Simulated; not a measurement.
# Si2O8Fe4, r2SCAN: a self-consistent calculation at fixed positions

Program: an electronic-structure code (development build), plane waves with its own PAW datasets. The cell matches entry 1529934 of the Crystallography Open Database, at 0.966 times its volume per atom.

## Input

Lengths are in Å, energies in eV and positions fractional. Keys for the starting density, mixing and convergence are left out.

```yaml
crystal:
  lattice:
    - [0.0, 4.05870918, 4.05870918]
    - [4.05870918, 0.0, 4.05870918]
    - [4.05870918, 4.05870918, 0.0]
  atoms:
    - { symbol: Si, position: [0.125, 0.125, 0.125], spin: 0.0 }
    - { symbol: Si, position: [0.875, 0.875, 0.875], spin: 0.0 }
    - { symbol: O, position: [0.2409, 0.2409, 0.2409], spin: 0.0 }
    - { symbol: O, position: [0.2227, 0.7591, 0.7591], spin: 0.0 }
    - { symbol: O, position: [0.2409, 0.2409, 0.7773], spin: 0.0 }
    - { symbol: O, position: [0.7591, 0.2227, 0.7591], spin: 0.0 }
    - { symbol: O, position: [0.7773, 0.2409, 0.2409], spin: 0.0 }
    - { symbol: O, position: [0.7591, 0.7591, 0.7591], spin: 0.0 }
    - { symbol: O, position: [0.2409, 0.7773, 0.2409], spin: 0.0 }
    - { symbol: O, position: [0.7591, 0.7591, 0.2227], spin: 0.0 }
    - { symbol: Fe, position: [0.5, 0.5, 0.5], spin: 4.0 }
    - { symbol: Fe, position: [0.0, 0.5, 0.5], spin: 4.0 }
    - { symbol: Fe, position: [0.5, 0.5, 0.0], spin: 4.0 }
    - { symbol: Fe, position: [0.5, 0.0, 0.5], spin: 4.0 }
kpoints:
  mp_grid: { grid: [4, 4, 4], shift: [0.0, 0.0, 0.0] }
magnetization:
  spin_polarized: true
scf:
  occupations: { method: cold, width: 0.0147 }
hamiltonian:
  pseudopotentials: { kind: paw }
  xc: r2scan
basis:
  ecutwfc: 500
```

## Result

- Free energy: -23777.8485 eV per cell, -1698.4177 eV per atom (its zero depends on the PAW datasets)
- Energy extrapolated to zero smearing: -23777.8485 eV per cell
- Valence electrons: 120
- k-points at the start of the run: 36 (the crystal's symmetry wasn't imposed)
- Spin: collinear
- Total spin moment of the cell: about 16.0 μB

Electrons near each atom are the smooth valence density's integral over a sphere (radii in Å: Si 1.40, O 0.95, Fe 1.40). The spheres may overlap, only waves up to 11 Å⁻¹ are summed, and the values aren't ionic charges. The spin moments are the program's own, from other spheres that don't overlap.

| Atom | Electrons | Spin moment, μB |
|---|---|---|
| Si 1 | 7.20 | 0.01 |
| Si 2 | 7.20 | 0.01 |
| O 3 | 5.92 | 0.13 |
| O 4 | 5.92 | 0.12 |
| O 5 | 5.92 | 0.12 |
| O 6 | 5.92 | 0.14 |
| O 7 | 5.92 | 0.12 |
| O 8 | 5.92 | 0.13 |
| O 9 | 5.92 | 0.14 |
| O 10 | 5.92 | 0.12 |
| Fe 11 | 15.57 | 3.48 |
| Fe 12 | 15.57 | 3.47 |
| Fe 13 | 15.57 | 3.47 |
| Fe 14 | 15.57 | 3.47 |

Long-wave Fourier components of the smooth valence density, as its integral over the cell times exp(-iG·r), in electrons:

| h k l | d, Å | Re | Im |
|---|---|---|---|
| 0 0 1 | 4.687 | -20.4 | 0.00 |
| 0 1 0 | 4.687 | -20.3 | 0.00 |
| 1 0 0 | 4.687 | -20.4 | 0.00 |
| 1 1 1 | 4.687 | 20.3 | 0.00 |
| 0 1 1 | 4.059 | -0.04 | 0.00 |
| 1 0 1 | 4.059 | 0.07 | 0.00 |
| 1 1 0 | 4.059 | -0.04 | 0.00 |
| 0 1 -1 | 2.870 | 2.06 | 0.00 |
| 1 0 -1 | 2.870 | 2.02 | 0.00 |
| 1 1 2 | 2.870 | -2.04 | 0.00 |
| 1 2 1 | 2.870 | -2.08 | 0.00 |
| 1 -1 0 | 2.870 | 2.06 | 0.00 |
| 2 1 1 | 2.870 | -2.04 | 0.00 |
| 0 1 2 | 2.447 | -21.6 | 0.00 |

This state isn't known to be the ground state.
